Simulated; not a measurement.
# Pb2F6Cs2, PBE: a self-consistent calculation at fixed positions

Program: an electronic-structure code (development build), plane waves with its own PAW datasets. The cell is a slab in vacuum. It was generated, and needn't be a real material.

## Input

Lengths are in Å, energies in eV and positions fractional. Keys for the starting density, mixing and convergence are left out.

```yaml
crystal:
  lattice:
    - [4.907262, 0.0, 0.0]
    - [-0.044609, 4.911389, 0.0]
    - [0.0, 0.0, 21.72679498]
  atoms:
    - { symbol: Pb, position: [0.003758, 0.003632, 0.33224527] }
    - { symbol: Pb, position: [0.994275, 0.01441, 0.55540648] }
    - { symbol: F, position: [0.507844, 0.007501, 0.33196802] }
    - { symbol: F, position: [0.494758, 0.020951, 0.55834885] }
    - { symbol: F, position: [0.99985, 0.499859, 0.33296323] }
    - { symbol: F, position: [0.986069, 0.517223, 0.55556194] }
    - { symbol: F, position: [0.001765, 0.009678, 0.44539962] }
    - { symbol: F, position: [0.98251, 0.031757, 0.66803199] }
    - { symbol: Cs, position: [0.499269, 0.503332, 0.44283307] }
    - { symbol: Cs, position: [0.488635, 0.518483, 0.66599909] }
kpoints:
  mp_grid: { grid: [4, 4, 1], shift: [0.5, 0.0, 0.0] }
magnetization:
  spin_polarized: false
scf:
  occupations: { method: fermi_dirac }
hamiltonian:
  pseudopotentials: { kind: paw }
  xc: pbe
basis:
  ecutwfc: 420
efield:
  axis: 3
  dipole_correction: true
```

## Result

- Free energy: -40012.3009 eV per cell, -4001.2301 eV per atom (its zero depends on the PAW datasets)
- Energy extrapolated to zero smearing: -40012.3009 eV per cell
- Valence electrons: 88
- k-points at the start of the run: 8
- Spin: not polarised

Electrons near each atom are the smooth valence density's integral over a sphere (radii in Å: Pb 1.40, F 0.96, Cs 1.40). The spheres may overlap, only waves up to 11 Å⁻¹ are summed, and the values aren't ionic charges.

| Atom | Electrons |
|---|---|
| Pb 1 | 11.74 |
| Pb 2 | 11.81 |
| F 3 | 6.65 |
| F 4 | 6.66 |
| F 5 | 6.65 |
| F 6 | 6.66 |
| F 7 | 6.66 |
| F 8 | 6.63 |
| Cs 9 | 6.68 |
| Cs 10 | 6.67 |

Long-wave Fourier components of the smooth valence density, as its integral over the cell times exp(-iG·r), in electrons:

| h k l | d, Å | Re | Im |
|---|---|---|---|
| 0 0 1 | 21.727 | -62.4 | -6.31 |
| 0 0 2 | 10.863 | 10.6 | 2.33 |
| 0 0 3 | 7.242 | 20.4 | 10.8 |
| 0 0 4 | 5.432 | -12.0 | -21.6 |
| 0 1 0 | 4.911 | 22.6 | -2.60 |
| 1 0 0 | 4.907 | 22.8 | 1.05 |
| 0 1 1 | 4.790 | -15.6 | -2.77 |
| 0 1 -1 | 4.790 | -16.5 | 6.52 |
| 1 0 1 | 4.787 | -16.8 | -5.55 |
| 1 0 -1 | 4.787 | -15.8 | 3.97 |
| 0 1 2 | 4.475 | 1.97 | 1.26 |
| 0 1 -2 | 4.475 | 3.26 | -1.99 |
| 1 0 2 | 4.472 | 3.77 | 2.23 |
| 1 0 -2 | 4.472 | 2.32 | -1.75 |

This state isn't known to be the ground state.
